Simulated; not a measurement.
# SmBRh3, r2SCAN: a self-consistent calculation at fixed positions

Program: an electronic-structure code (development build), plane waves with its own PAW datasets. The cell is a known structure type with other elements put in, at an estimated volume. It was generated, and needn't be a real material.

## Input

Lengths are in Å, energies in eV and positions fractional. Keys for the starting density, mixing and convergence are left out.

```yaml
crystal:
  lattice:
    - [4.11626517, 0.0, 0.0]
    - [0.0, 4.11626517, 0.0]
    - [0.0, 0.0, 4.11626517]
  atoms:
    - { symbol: Sm, position: [0.0, 0.0, 0.0] }
    - { symbol: B, position: [0.5, 0.5, 0.5] }
    - { symbol: Rh, position: [0.0, 0.5, 0.5] }
    - { symbol: Rh, position: [0.5, 0.0, 0.5] }
    - { symbol: Rh, position: [0.5, 0.5, 0.0] }
kpoints:
  mp_grid: { grid: [5, 5, 5], shift: [0.5, 0.5, 0.5] }
magnetization:
  spin_polarized: false
scf:
  occupations: { method: fermi_dirac }
  lower_state_search: standard
hamiltonian:
  pseudopotentials: { kind: paw }
  xc: r2scan
basis:
  ecutwfc: 500
```

## Result

- Free energy: -27658.8269 eV per cell, -5531.7654 eV per atom (its zero depends on the PAW datasets)
- Energy extrapolated to zero smearing: -27658.6665 eV per cell
- Valence electrons: 70
- k-points at the start of the run: 63 (the crystal's symmetry wasn't imposed)
- Spin: not polarised

Electrons near each atom are the smooth valence density's integral over a sphere (radii in Å: Sm 1.40, B 1.15, Rh 1.40). The spheres may overlap, only waves up to 11 Å⁻¹ are summed, and the values aren't ionic charges.

| Atom | Electrons |
|---|---|
| Sm 1 | 13.89 |
| B 2 | 3.60 |
| Rh 3 | 16.64 |
| Rh 4 | 16.64 |
| Rh 5 | 16.64 |

Long-wave Fourier components of the smooth valence density, as its integral over the cell times exp(-iG·r), in electrons:

| h k l | d, Å | Re | Im |
|---|---|---|---|
| 0 0 1 | 4.116 | -3.98 | 0.00 |
| 0 1 0 | 4.116 | -3.98 | 0.00 |
| 1 0 0 | 4.116 | -3.98 | 0.00 |
| 0 1 1 | 2.911 | -0.82 | 0.00 |
| 0 1 -1 | 2.911 | -0.82 | 0.00 |
| 1 0 1 | 2.911 | -0.82 | 0.00 |
| 1 0 -1 | 2.911 | -0.82 | 0.00 |
| 1 1 0 | 2.911 | -0.82 | 0.00 |
| 1 -1 0 | 2.911 | -0.82 | 0.00 |
| 1 1 1 | 2.377 | 31.0 | 0.00 |
| 1 1 -1 | 2.377 | 31.0 | 0.00 |
| 1 -1 1 | 2.377 | 31.0 | 0.00 |
| 1 -1 -1 | 2.377 | 31.0 | 0.00 |
| 0 0 2 | 2.058 | 26.7 | 0.00 |

This state isn't known to be the ground state.
